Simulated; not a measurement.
# Te4V3, r2SCAN: a self-consistent calculation at fixed positions

Program: an electronic-structure code (development build), plane waves with its own PAW datasets. The cell matches entry 1541342 of the Crystallography Open Database, at 1.041 times its volume per atom.

## Input

Lengths are in Å, energies in eV and positions fractional. Keys for the starting density, mixing and convergence are left out.

```yaml
crystal:
  lattice:
    - [0.0, 3.765254, 0.0]
    - [7.144861, -1.882627, 0.0]
    - [3.076897, 0.0, -6.038758]
  atoms:
    - { symbol: Te, position: [0.107, 0.214, 0.555] }
    - { symbol: Te, position: [0.893, 0.786, 0.445] }
    - { symbol: V, position: [0.0, 0.0, 0.0] }
    - { symbol: Te, position: [0.637, 0.274, 0.031] }
    - { symbol: Te, position: [0.363, 0.726, 0.969] }
    - { symbol: V, position: [0.253, 0.506, 0.7] }
    - { symbol: V, position: [0.747, 0.494, 0.3] }
kpoints:
  mp_grid: { grid: [5, 3, 3], shift: [0.0, 0.0, 0.5] }
magnetization:
  spin_polarized: false
scf:
  occupations: { method: fermi_dirac, width: 0.0115 }
  lower_state_search: "off"
hamiltonian:
  pseudopotentials: { kind: paw }
  xc: r2scan
basis:
  ecutwfc: 500
```

## Result

- Free energy: -36732.2559 eV per cell, -5247.4651 eV per atom (its zero depends on the PAW datasets)
- Energy extrapolated to zero smearing: -36732.2538 eV per cell
- Valence electrons: 103
- k-points at the start of the run: 23
- Spin: not polarised

Electrons near each atom are the smooth valence density's integral over a sphere (radii in Å: Te 1.40, V 1.40). The spheres may overlap, only waves up to 11 Å⁻¹ are summed, and the values aren't ionic charges.

| Atom | Electrons |
|---|---|
| Te 1 | 14.24 |
| Te 2 | 14.24 |
| V 3 | 12.03 |
| Te 4 | 14.21 |
| Te 5 | 14.21 |
| V 6 | 12.01 |
| V 7 | 12.01 |

Long-wave Fourier components of the smooth valence density, as its integral over the cell times exp(-iG·r), in electrons:

| h k l | d, Å | Re | Im |
|---|---|---|---|
| 0 1 0 | 6.366 | -9.47 | 0.00 |
| 0 0 1 | 6.039 | 5.39 | 0.00 |
| 0 1 1 | 5.926 | 11.6 | 0.00 |
| 0 1 -1 | 3.634 | 5.05 | 0.00 |
| 1 0 0 | 3.611 | 11.8 | 0.00 |
| 1 -1 0 | 3.611 | 11.8 | 0.00 |
| 0 2 1 | 3.561 | 7.35 | 0.00 |
| 0 1 2 | 3.388 | 3.98 | 0.00 |
| 1 0 1 | 3.291 | 5.19 | 0.00 |
| 1 -1 -1 | 3.291 | 5.18 | 0.00 |
| 0 2 0 | 3.183 | -10.8 | 0.00 |
| 0 0 2 | 3.019 | 26.8 | 0.00 |
| 0 2 2 | 2.963 | -38.0 | 0.00 |
| 1 0 -1 | 2.937 | -39.2 | 0.00 |

This state isn't known to be the ground state.
